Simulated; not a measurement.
# B2O6V2, PBE: a self-consistent calculation at fixed positions

Program: an electronic-structure code (development build), plane waves with its own PAW datasets. The cell matches entry 2310095 of the Crystallography Open Database, at 1.025 times its volume per atom.

## Input

Lengths are in Å, energies in eV and positions fractional. Keys for the starting density, mixing and convergence are left out.

```yaml
crystal:
  lattice:
    - [2.30554726, 1.33110693, 4.81309333]
    - [-2.30554726, 1.33110693, 4.81309333]
    - [0.0, -2.66221385, 4.81309333]
  atoms:
    - { symbol: B, position: [0.25, 0.25, 0.25] }
    - { symbol: B, position: [0.75, 0.75, 0.75] }
    - { symbol: O, position: [0.95, 0.25, 0.55] }
    - { symbol: O, position: [0.55, 0.95, 0.25] }
    - { symbol: O, position: [0.25, 0.55, 0.95] }
    - { symbol: O, position: [0.05, 0.75, 0.45] }
    - { symbol: O, position: [0.45, 0.05, 0.75] }
    - { symbol: O, position: [0.75, 0.45, 0.05] }
    - { symbol: V, position: [0.0, 0.0, 0.0] }
    - { symbol: V, position: [0.5, 0.5, 0.5] }
kpoints:
  mp_grid: { grid: [5, 5, 5], shift: [0.0, 0.0, 0.0] }
magnetization:
  spin_polarized: true
scf:
  occupations: { method: fermi_dirac, width: 0.0357 }
hamiltonian:
  pseudopotentials: { kind: paw }
  xc: pbe
basis:
  ecutwfc: 420
```

## Result

- Free energy: -9549.4192 eV per cell, -954.9419 eV per atom (its zero depends on the PAW datasets)
- Energy extrapolated to zero smearing: -9549.4109 eV per cell
- Valence electrons: 68
- k-points at the start of the run: 19
- Spin: collinear
- Total spin moment of the cell: about 4.0 μB

Electrons near each atom are the smooth valence density's integral over a sphere (radii in Å: B 1.15, O 0.95, V 1.40). The spheres may overlap, only waves up to 11 Å⁻¹ are summed, and the values aren't ionic charges. The spin moments are the program's own, from other spheres that don't overlap.

| Atom | Electrons | Spin moment, μB |
|---|---|---|
| B 1 | 5.24 | 0.01 |
| B 2 | 5.24 | 0.01 |
| O 3 | 5.91 | -0.02 |
| O 4 | 5.91 | -0.02 |
| O 5 | 5.91 | -0.02 |
| O 6 | 5.91 | -0.02 |
| O 7 | 5.91 | -0.02 |
| O 8 | 5.91 | -0.02 |
| V 9 | 12.70 | 1.57 |
| V 10 | 12.70 | 1.57 |

Long-wave Fourier components of the smooth valence density, as its integral over the cell times exp(-iG·r), in electrons:

| h k l | d, Å | Re | Im |
|---|---|---|---|
| 0 1 1 | 3.494 | 11.5 | 0.00 |
| 1 0 1 | 3.494 | 11.5 | 0.00 |
| 1 1 0 | 3.494 | 11.5 | 0.00 |
| 1 1 2 | 2.678 | 20.3 | 0.00 |
| 1 2 1 | 2.678 | 20.3 | 0.00 |
| 2 1 1 | 2.678 | 20.3 | 0.00 |
| 2 2 2 | 2.406 | -10.4 | 0.00 |
| 0 1 -1 | 2.305 | 4.29 | 0.00 |
| 1 0 -1 | 2.305 | 4.29 | 0.00 |
| 1 -1 0 | 2.305 | 4.29 | 0.00 |
| 0 1 2 | 2.079 | -16.0 | 0.00 |
| 0 2 1 | 2.079 | 16.0 | 0.00 |
| 1 0 2 | 2.079 | 16.0 | 0.00 |
| 1 2 0 | 2.079 | -16.0 | 0.00 |

This state isn't known to be the ground state.
